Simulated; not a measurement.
# Yb, a composed functional: a self-consistent calculation at fixed positions

Program: an electronic-structure code (development build), plane waves with its own PAW datasets. The system is an isolated atom, molecule or cluster in a periodic box.

## Input

Lengths are in Å, energies in eV and positions fractional. Keys for the starting density, mixing and convergence are left out.

```yaml
crystal:
  lattice:
    - [10.884939, 0.0, 0.0]
    - [0.0, 9.722167, 0.0]
    - [0.0, 0.0, 11.784807]
  atoms:
    - { symbol: Yb, position: [0.160541, 0.706446, 0.139461] }
kpoints:
  mp_grid: { grid: [1, 1, 1], shift: [0.0, 0.0, 0.0] }
magnetization:
  spin_polarized: false
scf:
  occupations: { method: fermi_dirac, width: 0.0221 }
  lower_state_search: "off"
hamiltonian:
  pseudopotentials: { kind: paw }
  xc:
    exchange: { pbe: { weight: 1.0, kappa: 0.727, mu: 0.1049 } }
    correlation: { pbe: { weight: 1.0, beta: 0.0358 } }
basis:
  ecutwfc: 420
```

## Result

- Free energy: -13655.7889 eV per cell, -13655.7889 eV per atom (its zero depends on the PAW datasets)
- Energy extrapolated to zero smearing: -13655.7889 eV per cell
- Valence electrons: 24
- k-points at the start of the run: 1
- Spin: not polarised

Electrons near each atom are the smooth valence density's integral over a sphere (radii in Å: Yb 1.40). The spheres may overlap, only waves up to 11 Å⁻¹ are summed, and the values aren't ionic charges.

| Atom | Electrons |
|---|---|
| Yb 1 | 21.97 |

Long-wave Fourier components of the smooth valence density, as its integral over the cell times exp(-iG·r), in electrons:

| h k l | d, Å | Re | Im |
|---|---|---|---|
| 0 0 1 | 11.785 | 14.8 | -17.8 |
| 1 0 0 | 10.885 | 12.3 | -19.5 |
| 0 1 0 | 9.722 | -6.16 | 21.9 |
| 1 0 1 | 7.996 | -6.89 | -21.2 |
| 1 0 -1 | 7.996 | 22.1 | -2.95 |
| 0 1 1 | 7.500 | 12.5 | 18.2 |
| 0 1 -1 | 7.500 | -20.2 | 9.03 |
| 1 1 0 | 7.251 | 14.7 | 16.3 |
| 1 -1 0 | 7.251 | -21.1 | -6.25 |
| 1 1 1 | 6.176 | 21.3 | -0.86 |
| 1 1 -1 | 6.176 | -3.01 | 21.2 |
| 1 -1 1 | 6.176 | -17.8 | 11.9 |
| 1 -1 -1 | 6.176 | -8.44 | -19.6 |
| 0 0 2 | 5.892 | -3.82 | -20.8 |

This state isn't known to be the ground state.
